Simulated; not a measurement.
# SmLi3, a composed functional: a self-consistent calculation at fixed positions

Program: an electronic-structure code (development build), plane waves with its own PAW datasets. The cell is a known structure type with other elements put in, at an estimated volume. It was generated, and needn't be a real material.

## Input

Lengths are in Å, energies in eV and positions fractional. Keys for the starting density, mixing and convergence are left out.

```yaml
crystal:
  lattice:
    - [0.0, 3.36133458, 3.36133458]
    - [3.36133458, 0.0, 3.36133458]
    - [3.36133458, 3.36133458, 0.0]
  atoms:
    - { symbol: Sm, position: [0.0, 0.0, 0.0], spin: 5.0 }
    - { symbol: Li, position: [0.25, 0.25, 0.25], spin: 0.0 }
    - { symbol: Li, position: [0.75, 0.75, 0.75], spin: 0.0 }
    - { symbol: Li, position: [0.5, 0.5, 0.5], spin: 0.0 }
kpoints:
  mp_grid: { grid: [3, 3, 3], shift: [0, 0, 0] }
magnetization:
  spin_polarized: true
scf:
  occupations: { method: fermi_dirac }
hamiltonian:
  pseudopotentials: { kind: paw }
  xc: { exchange: pbesol, correlation: pbesol, exx: { coeff: 0.27 } }
basis:
  ecutwfc: 420
```

## Result

The hybrid ran on the mesh above. Its free energy and density were then corrected to a 5×5×5 mesh, by adding the change that a PBEsol run showed between the two meshes.

- Free energy: -8785.0776 eV per cell, -2196.2694 eV per atom (its zero depends on the PAW datasets)
- Valence electrons: 25
- Spin: collinear
- Total spin moment of the cell: about 8.3 μB

Electrons near each atom are the smooth valence density's integral over a sphere (radii in Å: Sm 1.40, Li 1.40). The spheres may overlap, only waves up to 11 Å⁻¹ are summed, and the values aren't ionic charges. The spin moments are the program's own, from other spheres that don't overlap.

| Atom | Electrons | Spin moment, μB |
|---|---|---|
| Sm 1 | 13.90 | 6.07 |
| Li 2 | 2.77 | 0.30 |
| Li 3 | 2.77 | 0.30 |
| Li 4 | 2.72 | 0.20 |

Long-wave Fourier components of the smooth valence density, as its integral over the cell times exp(-iG·r), in electrons:

| h k l | d, Å | Re | Im |
|---|---|---|---|
| 0 1 0 | 3.881 | 8.61 | 0.00 |
| 1 0 0 | 3.881 | 8.62 | 0.00 |
| 0 0 1 | 3.881 | 8.62 | 0.00 |
| 1 1 1 | 3.881 | 8.61 | 0.00 |
| 0 1 1 | 3.361 | 7.74 | 0.00 |
| 1 0 1 | 3.361 | 7.79 | 0.00 |
| 1 1 0 | 3.361 | 7.78 | 0.00 |
| 1 -1 0 | 2.377 | 11.6 | 0.00 |
| 0 1 -1 | 2.377 | 11.7 | 0.00 |
| 1 0 -1 | 2.377 | 11.6 | 0.00 |
| 1 2 1 | 2.377 | 11.6 | 0.00 |
| 2 1 1 | 2.377 | 11.7 | 0.00 |
| 1 1 2 | 2.377 | 11.6 | 0.00 |
| 0 2 1 | 2.027 | 3.93 | 0.00 |

This state isn't known to be the ground state. An open f shell has many self-consistent states, and a run often ends in a higher one.
